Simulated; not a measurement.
# EuCl2, PBE: a self-consistent calculation at fixed positions

Program: an electronic-structure code (development build), plane waves with its own PAW datasets. The cell is a known structure type with other elements put in, at an estimated volume. It was generated, and needn't be a real material.

## Input

Lengths are in Å, energies in eV and positions fractional. Keys for the starting density, mixing and convergence are left out.

```yaml
crystal:
  lattice:
    - [0.0, 3.51492477, 3.51492477]
    - [3.51492477, 0.0, 3.51492477]
    - [3.51492477, 3.51492477, 0.0]
  atoms:
    - { symbol: Eu, position: [0.0, 0.0, 0.0], spin: 7.0 }
    - { symbol: Cl, position: [0.25, 0.25, 0.25] }
    - { symbol: Cl, position: [0.75, 0.75, 0.75] }
kpoints:
  mp_grid: { grid: [5, 5, 5], shift: [0.0, 0.0, 0.0] }
magnetization:
  spin_polarized: true
scf:
  occupations: { method: fermi_dirac, width: 0.0435 }
hamiltonian:
  pseudopotentials: { kind: paw }
  xc: pbe
basis:
  ecutwfc: 420
```

## Result

- Free energy: -10932.6352 eV per cell, -3644.2117 eV per atom (its zero depends on the PAW datasets)
- Energy extrapolated to zero smearing: -10932.6352 eV per cell
- Valence electrons: 31
- k-points at the start of the run: 10
- Spin: collinear
- Total spin moment of the cell: about 7.0 μB

Electrons near each atom are the smooth valence density's integral over a sphere (radii in Å: Eu 1.40, Cl 1.28). The spheres may overlap, only waves up to 11 Å⁻¹ are summed, and the values aren't ionic charges. The spin moments are the program's own, from other spheres that don't overlap.

| Atom | Electrons | Spin moment, μB |
|---|---|---|
| Eu 1 | 14.76 | 6.89 |
| Cl 2 | 6.25 | -0.01 |
| Cl 3 | 6.25 | -0.01 |

Long-wave Fourier components of the smooth valence density, as the integral over the cell of the density times exp(-iG·r), in electrons:

| h k l | d, Å | Re | Im |
|---|---|---|---|
| 0 0 1 | 4.059 | 12.1 | 0.00 |
| 0 1 0 | 4.059 | 12.1 | 0.00 |
| 1 0 0 | 4.059 | 12.1 | 0.00 |
| 1 1 1 | 4.059 | 12.1 | 0.00 |
| 0 1 1 | 3.515 | 2.41 | 0.00 |
| 1 0 1 | 3.515 | 2.41 | 0.00 |
| 1 1 0 | 3.515 | 2.41 | 0.00 |
| 0 1 -1 | 2.485 | 13.3 | 0.00 |
| 1 0 -1 | 2.485 | 13.3 | 0.00 |
| 1 1 2 | 2.485 | 13.3 | 0.00 |
| 1 2 1 | 2.485 | 13.3 | 0.00 |
| 1 -1 0 | 2.485 | 13.3 | 0.00 |
| 2 1 1 | 2.485 | 13.3 | 0.00 |
| 0 1 2 | 2.120 | 6.66 | 0.00 |

This state isn't known to be the ground state.
